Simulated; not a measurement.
# TaF3, PBE: a self-consistent calculation at fixed positions

Program: an electronic-structure code (development build), plane waves with its own PAW datasets. The cell is strained, with displaced atoms. It was generated, and needn't be a real material.

## Input

Lengths are in Å, energies in eV and positions fractional. Keys for the starting density, mixing and convergence are left out.

```yaml
crystal:
  lattice:
    - [3.85615, -0.005569, -0.05308]
    - [-0.005569, 3.894709, 0.020585]
    - [-0.05308, 0.020585, 3.88774]
  atoms:
    - { symbol: Ta, position: [0.001152, 0.991874, 0.000391] }
    - { symbol: F, position: [0.511952, 0.011856, 0.005889] }
    - { symbol: F, position: [0.03927, 0.514231, 0.966165] }
    - { symbol: F, position: [0.988883, 0.984622, 0.487196] }
kpoints:
  mp_grid: { grid: [5, 5, 5], shift: [0.0, 0.5, 0.5] }
magnetization:
  spin_polarized: false
scf:
  occupations: { method: fermi_dirac }
  lower_state_search: "off"
hamiltonian:
  pseudopotentials: { kind: paw }
  xc: pbe
basis:
  ecutwfc: 420
```

## Result

- Free energy: -12357.4115 eV per cell, -3089.3529 eV per atom (its zero depends on the PAW datasets)
- Energy extrapolated to zero smearing: -12357.3683 eV per cell
- Valence electrons: 34
- k-points at the start of the run: 63
- Spin: not polarised

Electrons near each atom are the smooth valence density's integral over a sphere (radii in Å: Ta 1.40, F 0.96). The spheres may overlap, only waves up to 11 Å⁻¹ are summed, and the values aren't ionic charges.

| Atom | Electrons |
|---|---|
| Ta 1 | 12.38 |
| F 2 | 6.86 |
| F 3 | 6.85 |
| F 4 | 6.85 |

Long-wave Fourier components of the smooth valence density, as its integral over the cell times exp(-iG·r), in electrons:

| h k l | d, Å | Re | Im |
|---|---|---|---|
| 0 1 0 | 3.894 | 14.4 | 1.10 |
| 0 0 1 | 3.886 | 14.3 | 0.55 |
| 1 0 0 | 3.855 | 14.2 | -0.67 |
| 1 0 -1 | 2.775 | 0.32 | -2.09 |
| 0 1 1 | 2.766 | 0.91 | -1.85 |
| 1 -1 0 | 2.743 | 0.84 | 0.33 |
| 0 1 -1 | 2.737 | 0.97 | 1.60 |
| 1 1 0 | 2.736 | 1.02 | 3.61 |
| 1 0 1 | 2.700 | 0.77 | -0.43 |
| 1 -1 -1 | 2.270 | -8.64 | 1.70 |
| 1 1 -1 | 2.250 | -8.25 | 2.67 |
| 1 1 1 | 2.225 | -8.67 | 0.47 |
| 1 -1 1 | 2.213 | -8.88 | -0.59 |
| 0 2 0 | 1.947 | 14.8 | -0.20 |

This state isn't known to be the ground state.
